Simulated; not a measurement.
# C4Lu4, r2SCAN: a self-consistent calculation at fixed positions

Program: an electronic-structure code (development build), plane waves with its own PAW datasets. The cell is a known structure type with other elements put in, at an estimated volume. It was generated, and needn't be a real material.

## Input

Lengths are in Å, energies in eV and positions fractional. Keys for the starting density, mixing and convergence are left out.

```yaml
crystal:
  lattice:
    - [6.479228, 0.0, 0.0]
    - [0.0, 4.380024, 0.0]
    - [0.0, 0.0, 5.216202]
  atoms:
    - { symbol: C, position: [0.05, 0.25, 0.635] }
    - { symbol: C, position: [0.45, 0.75, 0.135] }
    - { symbol: C, position: [0.55, 0.25, 0.865] }
    - { symbol: C, position: [0.95, 0.75, 0.365] }
    - { symbol: Lu, position: [0.18, 0.25, 0.145] }
    - { symbol: Lu, position: [0.32, 0.75, 0.645] }
    - { symbol: Lu, position: [0.68, 0.25, 0.355] }
    - { symbol: Lu, position: [0.82, 0.75, 0.855] }
kpoints:
  mp_grid: { grid: [3, 4, 4], shift: [0.0, 0.5, 0.0] }
magnetization:
  spin_polarized: false
scf:
  occupations: { method: fermi_dirac, width: 0.046 }
  lower_state_search: "off"
hamiltonian:
  pseudopotentials: { kind: paw }
  xc: r2scan
basis:
  ecutwfc: 500
```

## Result

- Free energy: -59975.3679 eV per cell, -7496.9210 eV per atom (its zero depends on the PAW datasets)
- Energy extrapolated to zero smearing: -59975.3241 eV per cell
- Valence electrons: 116
- k-points at the start of the run: 12
- Spin: not polarised

Electrons near each atom are the smooth valence density's integral over a sphere (radii in Å: C 1.06, Lu 1.40). The spheres may overlap, only waves up to 11 Å⁻¹ are summed, and the values aren't ionic charges.

| Atom | Electrons |
|---|---|
| C 1 | 3.32 |
| C 2 | 3.32 |
| C 3 | 3.32 |
| C 4 | 3.32 |
| Lu 5 | 22.72 |
| Lu 6 | 22.72 |
| Lu 7 | 22.72 |
| Lu 8 | 22.72 |

Long-wave Fourier components of the smooth valence density, as its integral over the cell times exp(-iG·r), in electrons:

| h k l | d, Å | Re | Im |
|---|---|---|---|
| 1 0 1 | 4.063 | 13.0 | 0.00 |
| 1 0 -1 | 4.063 | 13.0 | 0.00 |
| 0 1 1 | 3.354 | -49.5 | 0.00 |
| 0 1 -1 | 3.354 | 49.5 | 0.00 |
| 2 0 0 | 3.240 | -37.4 | 0.00 |
| 1 1 1 | 2.979 | -35.9 | 0.00 |
| 1 1 -1 | 2.979 | -35.9 | 0.00 |
| 1 -1 1 | 2.979 | 35.9 | 0.00 |
| 1 -1 -1 | 2.979 | 35.9 | 0.00 |
| 2 0 1 | 2.752 | -36.1 | 0.00 |
| 2 0 -1 | 2.752 | 36.1 | 0.00 |
| 0 0 2 | 2.608 | -16.5 | 0.00 |
| 2 1 0 | 2.605 | -52.9 | 0.00 |
| 2 -1 0 | 2.605 | 52.9 | 0.00 |

This state isn't known to be the ground state.
